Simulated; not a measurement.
# TiGa2, PBEsol: a self-consistent calculation at fixed positions

Program: an electronic-structure code (development build), plane waves with its own PAW datasets. The cell is a known structure type with other elements put in, at an estimated volume. It was generated, and needn't be a real material.

## Input

Lengths are in Å, energies in eV and positions fractional. Keys for the starting density, mixing and convergence are left out.

```yaml
crystal:
  lattice:
    - [1.861078, 3.223478, 0.0]
    - [-1.861078, 3.223478, 0.0]
    - [0.0, 0.0, 3.975989]
  atoms:
    - { symbol: Ti, position: [0.0, 0.0, 0.0] }
    - { symbol: Ga, position: [0.3333, 0.3334, 0.5] }
    - { symbol: Ga, position: [0.6666, 0.6667, 0.5] }
kpoints:
  mp_grid: { grid: [6, 6, 5], shift: [0.0, 0.0, 0.0] }
magnetization:
  spin_polarized: false
scf:
  occupations: { method: methfessel_paxton, width: 0.1716 }
  lower_state_search: "off"
hamiltonian:
  pseudopotentials: { kind: paw }
  xc: pbesol
basis:
  ecutwfc: 420
```

## Result

- Free energy: -9959.9980 eV per cell, -3319.9993 eV per atom (its zero depends on the PAW datasets)
- Energy extrapolated to zero smearing: -9959.9971 eV per cell
- Valence electrons: 38
- k-points at the start of the run: 39
- Spin: not polarised

Electrons near each atom are the smooth valence density's integral over a sphere (radii in Å: Ti 1.40, Ga 1.40). The spheres may overlap, only waves up to 11 Å⁻¹ are summed, and the values aren't ionic charges.

| Atom | Electrons |
|---|---|
| Ti 1 | 10.63 |
| Ga 2 | 12.96 |
| Ga 3 | 12.96 |

Long-wave Fourier components of the smooth valence density, as its integral over the cell times exp(-iG·r), in electrons:

| h k l | d, Å | Re | Im |
|---|---|---|---|
| 0 0 1 | 3.976 | -12.0 | 0.00 |
| 0 1 0 | 3.224 | -1.84 | 0.00 |
| 1 0 0 | 3.224 | -1.84 | 0.00 |
| 1 1 0 | 3.224 | -1.84 | 0.00 |
| 0 1 1 | 2.504 | 14.3 | 0.00 |
| 0 1 -1 | 2.504 | 14.3 | 0.00 |
| 1 0 1 | 2.504 | 14.3 | 0.00 |
| 1 0 -1 | 2.504 | 14.3 | 0.00 |
| 1 1 1 | 2.504 | 14.3 | 0.00 |
| 1 1 -1 | 2.504 | 14.3 | 0.00 |
| 0 0 2 | 1.988 | 18.6 | 0.00 |
| 1 -1 0 | 1.861 | 17.3 | 0.01 |
| 1 2 0 | 1.861 | 17.3 | 0.00 |
| 2 1 0 | 1.861 | 17.3 | 0.00 |

This state isn't known to be the ground state.
